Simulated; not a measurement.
# SeRb2Cl6, LDA with spin-orbit coupling: a self-consistent calculation at fixed positions

Program: an electronic-structure code (development build), plane waves with its own PAW datasets. The cell is strained, with displaced atoms. It was generated, and needn't be a real material.

## Input

Lengths are in Å, energies in eV and positions fractional. Keys for the starting density, mixing and convergence are left out.

```yaml
crystal:
  lattice:
    - [-0.03673, 4.98503, 4.947944]
    - [4.96892, 0.018921, 4.892293]
    - [4.956805, 4.917265, 0.031035]
  atoms:
    - { symbol: Se, position: [0.008284, 0.004877, 0.96168] }
    - { symbol: Rb, position: [0.229092, 0.272644, 0.256809] }
    - { symbol: Rb, position: [0.755804, 0.739913, 0.739954] }
    - { symbol: Cl, position: [0.821002, 0.214955, 0.220045] }
    - { symbol: Cl, position: [0.227335, 0.783068, 0.219519] }
    - { symbol: Cl, position: [0.221566, 0.750796, 0.78011] }
    - { symbol: Cl, position: [0.721565, 0.299333, 0.734513] }
    - { symbol: Cl, position: [0.236912, 0.249346, 0.777782] }
    - { symbol: Cl, position: [0.775514, 0.785146, 0.204532] }
kpoints:
  mp_grid: { grid: [3, 3, 3], shift: [0.5, 0.0, 0.5] }
magnetization:
  noncollinear: true
  spin_orbit: true
scf:
  occupations: { method: fermi_dirac }
hamiltonian:
  pseudopotentials: { kind: paw_fr }
  xc: lda
basis:
  ecutwfc: 420
```

## Result

- Free energy: -17999.8873 eV per cell, -1999.9875 eV per atom (its zero depends on the PAW datasets)
- Energy extrapolated to zero smearing: -17999.8873 eV per cell
- Valence electrons: 76
- k-points at the start of the run: 14
- Spin: spinor wavefunctions, with every site's spin moment under 0.01 μB

Electrons near each atom are the smooth valence density's integral over a sphere (radii in Å: Se 1.40, Rb 1.40, Cl 1.28). The spheres may overlap, only waves up to 11 Å⁻¹ are summed, and the values aren't ionic charges.

| Atom | Electrons |
|---|---|
| Se 1 | 15.21 |
| Rb 2 | 7.43 |
| Rb 3 | 7.44 |
| Cl 4 | 6.21 |
| Cl 5 | 6.17 |
| Cl 6 | 6.25 |
| Cl 7 | 6.12 |
| Cl 8 | 6.20 |
| Cl 9 | 6.23 |

Long-wave Fourier components of the smooth valence density, as the integral over the cell of the density times exp(-iG·r), in electrons:

| h k l | d, Å | Re | Im |
|---|---|---|---|
| 1 0 0 | 5.769 | 19.8 | -1.14 |
| 1 1 1 | 5.712 | 15.5 | 2.12 |
| 0 1 0 | 5.682 | 14.4 | -0.40 |
| 0 0 1 | 5.664 | 18.1 | 3.51 |
| 0 1 1 | 4.981 | 11.6 | 0.22 |
| 1 0 1 | 4.941 | 11.3 | -2.81 |
| 1 1 0 | 4.904 | 11.4 | -0.99 |
| 1 -1 0 | 3.525 | 14.5 | -0.44 |
| 2 1 1 | 3.512 | 12.7 | -0.02 |
| 1 0 -1 | 3.503 | 14.1 | -1.11 |
| 1 1 2 | 3.491 | 12.1 | 3.15 |
| 1 2 1 | 3.486 | 12.7 | 0.52 |
| 0 1 -1 | 3.450 | 13.6 | 1.85 |
| 1 -1 -1 | 3.014 | 5.22 | -2.11 |

This state isn't known to be the ground state.
